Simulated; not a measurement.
# Cs2Y2Zn2Te6, a composed functional: a self-consistent calculation at fixed positions

Program: an electronic-structure code (development build), plane waves with its own PAW datasets. The cell is strained, with displaced atoms. It was generated, and needn't be a real material.

## Input

Lengths are in Å, energies in eV and positions fractional. Keys for the starting density, mixing and convergence are left out.

```yaml
crystal:
  lattice:
    - [4.326827, -0.002547, -0.016697]
    - [2.168265, -8.218895, 0.025771]
    - [0.044196, 0.047409, -11.456584]
  atoms:
    - { symbol: Cs, position: [0.75214, 0.510496, 0.767289] }
    - { symbol: Cs, position: [0.245389, 0.468505, 0.254868] }
    - { symbol: "Y", position: [0.004009, 0.965107, 0.983775] }
    - { symbol: "Y", position: [0.982504, 0.991499, 0.507285] }
    - { symbol: Zn, position: [0.480355, 0.073582, 0.75559] }
    - { symbol: Zn, position: [0.55562, 0.881649, 0.250365] }
    - { symbol: Te, position: [0.400459, 0.218465, 0.92917] }
    - { symbol: Te, position: [0.617505, 0.79628, 0.424207] }
    - { symbol: Te, position: [0.643829, 0.726742, 0.063901] }
    - { symbol: Te, position: [0.406808, 0.231633, 0.547079] }
    - { symbol: Te, position: [0.1205, 0.885353, 0.77217] }
    - { symbol: Te, position: [0.959836, 0.122117, 0.239872] }
kpoints:
  mp_grid: { grid: [4, 3, 2], shift: [0.5, 0.5, 0.5] }
magnetization:
  spin_polarized: false
scf:
  occupations: { method: fermi_dirac }
  lower_state_search: "off"
hamiltonian:
  pseudopotentials: { kind: paw }
  xc:
    exchange: { pbe: { weight: 1.0, kappa: 0.57, mu: 0.2217 } }
    correlation: pbesol
basis:
  ecutwfc: 420
```

## Result

- Free energy: -67618.0386 eV per cell, -5634.8365 eV per atom (its zero depends on the PAW datasets)
- Energy extrapolated to zero smearing: -67618.0384 eV per cell
- Valence electrons: 160
- k-points at the start of the run: 12
- Spin: not polarised

Electrons near each atom are the smooth valence density's integral over a sphere (radii in Å: Cs 1.40, Y 1.40, Zn 1.40, Te 1.40). The spheres may overlap, only waves up to 11 Å⁻¹ are summed, and the values aren't ionic charges.

| Atom | Electrons |
|---|---|
| Cs 1 | 6.68 |
| Cs 2 | 6.69 |
| Y 3 | 9.01 |
| Y 4 | 8.95 |
| Zn 5 | 11.54 |
| Zn 6 | 11.71 |
| Te 7 | 14.33 |
| Te 8 | 14.58 |
| Te 9 | 14.28 |
| Te 10 | 14.23 |
| Te 11 | 14.43 |
| Te 12 | 14.17 |

Long-wave Fourier components of the smooth valence density, as its integral over the cell times exp(-iG·r), in electrons:

| h k l | d, Å | Re | Im |
|---|---|---|---|
| 0 0 1 | 11.456 | 3.77 | -0.69 |
| 0 1 0 | 8.217 | 51.0 | 3.22 |
| 0 1 -1 | 6.704 | -15.9 | -0.07 |
| 0 1 1 | 6.651 | 10.1 | 7.73 |
| 0 0 2 | 5.728 | -6.23 | 9.81 |
| 0 1 -2 | 4.718 | -3.64 | -8.26 |
| 0 1 2 | 4.681 | -7.09 | 5.55 |
| 1 1 0 | 4.185 | -18.3 | -1.99 |
| 1 0 0 | 4.183 | -20.1 | 1.40 |
| 0 2 0 | 4.109 | -12.6 | 2.48 |
| 1 0 1 | 3.941 | 21.3 | -2.41 |
| 1 1 1 | 3.938 | -12.3 | 0.18 |
| 1 1 -1 | 3.925 | 18.1 | -9.17 |
| 1 0 -1 | 3.917 | -14.5 | 2.74 |

This state isn't known to be the ground state.
